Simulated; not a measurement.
# Cs2Lu2Cd2Se5, PBE: a self-consistent calculation at fixed positions

Program: an electronic-structure code (development build), plane waves with its own PAW datasets. The cell is a crystal's, with a point defect. It was generated, and needn't be a real material.

## Input

Lengths are in Å, energies in eV and positions fractional. Keys for the starting density, mixing and convergence are left out.

```yaml
crystal:
  lattice:
    - [4.208605, -0.085005, -0.029355]
    - [2.262927, -7.842946, 0.100884]
    - [0.076624, 0.161649, -11.179245]
  atoms:
    - { symbol: Cs, position: [0.7363, 0.518719, 0.766871] }
    - { symbol: Cs, position: [0.235007, 0.495105, 0.253963] }
    - { symbol: Lu, position: [0.968115, 0.992898, 0.988334] }
    - { symbol: Lu, position: [0.018314, 0.980792, 0.506861] }
    - { symbol: Cd, position: [0.443726, 0.104105, 0.752353] }
    - { symbol: Cd, position: [0.507745, 0.927705, 0.240978] }
    - { symbol: Se, position: [0.36018, 0.228154, 0.950916] }
    - { symbol: Se, position: [0.564746, 0.774654, 0.447684] }
    - { symbol: Se, position: [0.625356, 0.759228, 0.04494] }
    - { symbol: Se, position: [0.382252, 0.241368, 0.539854] }
    - { symbol: Se, position: [0.097152, 0.890821, 0.759875] }
kpoints:
  mp_grid: { grid: [5, 3, 2], shift: [0.0, 0.5, 0.0] }
magnetization:
  spin_polarized: false
scf:
  occupations: { method: fermi_dirac }
  lower_state_search: "off"
hamiltonian:
  pseudopotentials: { kind: paw }
  xc: pbe
basis:
  ecutwfc: 420
```

## Result

- Free energy: -84672.5639 eV per cell, -7697.5058 eV per atom (its zero depends on the PAW datasets)
- Energy extrapolated to zero smearing: -84672.5557 eV per cell
- Valence electrons: 188
- k-points at the start of the run: 16
- Spin: not polarised

Electrons near each atom are the smooth valence density's integral over a sphere (radii in Å: Cs 1.40, Lu 1.40, Cd 1.40, Se 1.40). The spheres may overlap, only waves up to 11 Å⁻¹ are summed, and the values aren't ionic charges.

| Atom | Electrons |
|---|---|
| Cs 1 | 6.69 |
| Cs 2 | 6.69 |
| Lu 3 | 22.81 |
| Lu 4 | 22.81 |
| Cd 5 | 18.93 |
| Cd 6 | 18.75 |
| Se 7 | 15.18 |
| Se 8 | 15.19 |
| Se 9 | 15.11 |
| Se 10 | 15.02 |
| Se 11 | 15.17 |

Long-wave Fourier components of the smooth valence density, as its integral over the cell times exp(-iG·r), in electrons:

| h k l | d, Å | Re | Im |
|---|---|---|---|
| 0 0 1 | 11.175 | 2.92 | 17.4 |
| 0 1 0 | 7.793 | 80.8 | 10.8 |
| 0 1 -1 | 6.483 | -24.1 | -11.8 |
| 0 1 1 | 6.305 | 26.4 | 11.7 |
| 0 0 2 | 5.587 | 29.3 | 5.70 |
| 0 1 -2 | 4.606 | 17.1 | -4.86 |
| 0 1 2 | 4.478 | 17.5 | -1.89 |
| 1 1 0 | 4.103 | -15.3 | 0.64 |
| 1 0 0 | 4.019 | -19.6 | -14.7 |
| 0 2 0 | 3.897 | 14.0 | 15.7 |
| 1 1 1 | 3.860 | -18.1 | 17.5 |
| 1 1 -1 | 3.843 | 7.95 | -10.1 |
| 1 0 1 | 3.809 | 16.3 | 22.9 |
| 1 0 -1 | 3.756 | -10.4 | -4.96 |

This state isn't known to be the ground state.
